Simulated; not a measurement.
# Cl8Ba4, r2SCAN: a self-consistent calculation at fixed positions

Program: an electronic-structure code (development build), plane waves with its own PAW datasets. The cell is strained, with displaced atoms. It was generated, and needn't be a real material.

## Input

Lengths are in Å, energies in eV and positions fractional. Keys for the starting density, mixing and convergence are left out.

```yaml
crystal:
  lattice:
    - [7.926981, -0.050829, 0.050118]
    - [-0.030575, 4.759545, 0.017121]
    - [0.060033, 0.034093, 9.500947]
  atoms:
    - { symbol: Cl, position: [0.160361, 0.278517, 0.417476] }
    - { symbol: Cl, position: [0.34058, 0.763541, 0.900113] }
    - { symbol: Cl, position: [0.649867, 0.27304, 0.088953] }
    - { symbol: Cl, position: [0.847358, 0.736805, 0.580842] }
    - { symbol: Ba, position: [0.264372, 0.241181, 0.122184] }
    - { symbol: Ba, position: [0.251486, 0.755548, 0.616054] }
    - { symbol: Ba, position: [0.764415, 0.261892, 0.379457] }
    - { symbol: Ba, position: [0.744181, 0.767589, 0.883131] }
    - { symbol: Cl, position: [0.04103, 0.245279, 0.834684] }
    - { symbol: Cl, position: [0.479491, 0.750787, 0.345876] }
    - { symbol: Cl, position: [0.541066, 0.265473, 0.652436] }
    - { symbol: Cl, position: [0.968749, 0.742105, 0.150883] }
kpoints:
  mp_grid: { grid: [3, 4, 2], shift: [0.0, 0.0, 0.0] }
magnetization:
  spin_polarized: false
scf:
  occupations: { method: fermi_dirac }
  lower_state_search: "off"
hamiltonian:
  pseudopotentials: { kind: paw }
  xc: r2scan
basis:
  ecutwfc: 500
```

## Result

- Free energy: -32560.7312 eV per cell, -2713.3943 eV per atom (its zero depends on the PAW datasets)
- Energy extrapolated to zero smearing: -32560.7312 eV per cell
- Valence electrons: 96
- k-points at the start of the run: 14
- Spin: not polarised

Electrons near each atom are the smooth valence density's integral over a sphere (radii in Å: Cl 1.28, Ba 1.40). The spheres may overlap, only waves up to 11 Å⁻¹ are summed, and the values aren't ionic charges.

| Atom | Electrons |
|---|---|
| Cl 1 | 6.29 |
| Cl 2 | 6.29 |
| Cl 3 | 6.29 |
| Cl 4 | 6.28 |
| Ba 5 | 7.30 |
| Ba 6 | 7.33 |
| Ba 7 | 7.32 |
| Ba 8 | 7.30 |
| Cl 9 | 6.22 |
| Cl 10 | 6.23 |
| Cl 11 | 6.23 |
| Cl 12 | 6.23 |

Long-wave Fourier components of the smooth valence density, as the integral over the cell of the density times exp(-iG·r), in electrons:

| h k l | d, Å | Re | Im |
|---|---|---|---|
| 0 0 1 | 9.500 | -1.04 | 0.26 |
| 1 0 0 | 7.926 | -0.55 | 0.03 |
| 1 0 1 | 6.124 | 1.64 | 0.16 |
| 1 0 -1 | 6.048 | -0.32 | -0.31 |
| 0 1 0 | 4.759 | -1.58 | 0.11 |
| 0 0 2 | 4.750 | 3.44 | -0.08 |
| 0 1 1 | 4.268 | -6.67 | 1.56 |
| 0 1 -1 | 4.243 | 10.4 | -1.26 |
| 1 -1 0 | 4.104 | 0.08 | -1.16 |
| 1 0 2 | 4.097 | -2.22 | 0.88 |
| 1 1 0 | 4.057 | -0.59 | -0.88 |
| 1 0 -2 | 4.052 | 2.60 | 0.37 |
| 2 0 0 | 3.963 | -9.78 | -0.15 |
| 1 -1 1 | 3.768 | 2.86 | -1.60 |

This state isn't known to be the ground state.
